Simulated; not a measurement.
# Na2As4Os2, r2SCAN: a self-consistent calculation at fixed positions

Program: an electronic-structure code (development build), plane waves with its own PAW datasets. The cell is a known structure type with other elements put in, at an estimated volume. It was generated, and needn't be a real material.

## Input

Lengths are in Å, energies in eV and positions fractional. Keys for the starting density, mixing and convergence are left out.

```yaml
crystal:
  lattice:
    - [3.770486, 0.0, 0.0]
    - [0.0, 3.770486, 0.0]
    - [0.0, 0.0, 9.566117]
  atoms:
    - { symbol: Na, position: [0.25, 0.25, 0.23632] }
    - { symbol: Na, position: [0.75, 0.75, 0.76368] }
    - { symbol: As, position: [0.75, 0.25, 0.0] }
    - { symbol: As, position: [0.25, 0.75, 0.0] }
    - { symbol: As, position: [0.75, 0.75, 0.33565] }
    - { symbol: As, position: [0.25, 0.25, 0.66435] }
    - { symbol: Os, position: [0.75, 0.25, 0.5] }
    - { symbol: Os, position: [0.25, 0.75, 0.5] }
kpoints:
  mp_grid: { grid: [5, 5, 2], shift: [0.5, 0.5, 0.5] }
magnetization:
  spin_polarized: false
scf:
  occupations: { method: fermi_dirac, width: 0.0643 }
  lower_state_search: "off"
hamiltonian:
  pseudopotentials: { kind: paw }
  xc: r2scan
basis:
  ecutwfc: 500
```

## Result

- Free energy: -45230.8273 eV per cell, -5653.8534 eV per atom (its zero depends on the PAW datasets)
- Energy extrapolated to zero smearing: -45230.7873 eV per cell
- Valence electrons: 110
- k-points at the start of the run: 6
- Spin: not polarised

Electrons near each atom are the smooth valence density's integral over a sphere (radii in Å: Na 1.40, As 1.40, Os 1.40). The spheres may overlap, only waves up to 11 Å⁻¹ are summed, and the values aren't ionic charges.

| Atom | Electrons |
|---|---|
| Na 1 | 8.50 |
| Na 2 | 8.50 |
| As 3 | 14.02 |
| As 4 | 14.02 |
| As 5 | 14.62 |
| As 6 | 14.62 |
| Os 7 | 15.29 |
| Os 8 | 15.29 |

Long-wave Fourier components of the smooth valence density, as its integral over the cell times exp(-iG·r), in electrons:

| h k l | d, Å | Re | Im |
|---|---|---|---|
| 0 0 1 | 9.566 | -14.7 | 0.00 |
| 0 0 2 | 4.783 | 23.2 | 0.00 |
| 0 1 1 | 3.508 | 4.91 | 0.00 |
| 0 1 -1 | 3.508 | -4.91 | 0.00 |
| 1 0 1 | 3.508 | 4.91 | 0.00 |
| 1 0 -1 | 3.508 | -4.91 | 0.00 |
| 0 0 3 | 3.189 | 18.7 | 0.00 |
| 0 1 2 | 2.961 | -19.8 | 0.00 |
| 0 1 -2 | 2.961 | 19.8 | 0.00 |
| 1 0 2 | 2.961 | -19.8 | 0.00 |
| 1 0 -2 | 2.961 | 19.8 | 0.00 |
| 1 1 0 | 2.666 | 3.33 | 0.00 |
| 1 -1 0 | 2.666 | -3.33 | 0.00 |
| 1 1 1 | 2.568 | 11.0 | 0.00 |

This state isn't known to be the ground state.
